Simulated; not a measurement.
# GaHGeCa, HSE06: a self-consistent calculation at fixed positions

Program: an electronic-structure code (development build), plane waves with its own PAW datasets. The cell is strained, with displaced atoms. It was generated, and needn't be a real material.

## Input

Lengths are in Å, energies in eV and positions fractional. Keys for the starting density, mixing and convergence are left out.

```yaml
crystal:
  lattice:
    - [2.221585, 3.556956, 0.059465]
    - [-2.030895, 3.446861, 0.111161]
    - [-0.059774, 0.113904, 4.98915]
  atoms:
    - { symbol: Ga, position: [0.665602, 0.659851, 0.578074] }
    - { symbol: H, position: [0.673723, 0.635718, 0.920909] }
    - { symbol: Ge, position: [0.350762, 0.346429, 0.417341] }
    - { symbol: Ca, position: [0.005893, 0.999539, 0.974296] }
kpoints:
  mp_grid: { grid: [3, 3, 2], shift: [0, 0, 0] }
magnetization:
  spin_polarized: false
scf:
  occupations: { method: fermi_dirac }
hamiltonian:
  pseudopotentials: { kind: paw }
  xc: hse06
basis:
  ecutwfc: 420
```

## Result

The hybrid ran on the mesh above. Its free energy and density were then corrected to a 5×5×4 mesh, by adding the change that a PBE run showed between the two meshes.

- Free energy: -9914.4145 eV per cell, -2478.6036 eV per atom (its zero depends on the PAW datasets)
- Valence electrons: 38
- k-points at the start of the run: 10
- Spin: not polarised

Electrons near each atom are the smooth valence density's integral over a sphere (radii in Å: Ga 1.40, H 0.66, Ge 1.40, Ca 1.40). The spheres may overlap, only waves up to 11 Å⁻¹ are summed, and the values aren't ionic charges.

| Atom | Electrons |
|---|---|
| Ga 1 | 12.27 |
| H 2 | 0.68 |
| Ge 3 | 13.05 |
| Ca 4 | 8.38 |

Long-wave Fourier components of the smooth valence density, as its integral over the cell times exp(-iG·r), in electrons:

| h k l | d, Å | Re | Im |
|---|---|---|---|
| 0 0 1 | 4.984 | -12.0 | 0.92 |
| 1 0 0 | 3.720 | -5.44 | 0.39 |
| 0 1 0 | 3.546 | -5.62 | 0.18 |
| 1 1 0 | 3.495 | -2.00 | 0.34 |
| 1 0 1 | 2.985 | 6.34 | 1.66 |
| 1 0 -1 | 2.977 | 22.0 | -1.22 |
| 0 1 1 | 2.954 | 6.24 | 1.74 |
| 1 1 1 | 2.929 | 20.1 | -1.18 |
| 0 1 -1 | 2.828 | 21.1 | -0.49 |
| 1 1 -1 | 2.799 | 2.70 | -1.83 |
| 0 0 2 | 2.492 | 13.7 | 2.61 |
| 1 -1 0 | 2.123 | 19.2 | -0.75 |
| 2 1 0 | 2.091 | 18.6 | -2.05 |
| 0 1 2 | 2.084 | 9.17 | 0.93 |

This state isn't known to be the ground state.
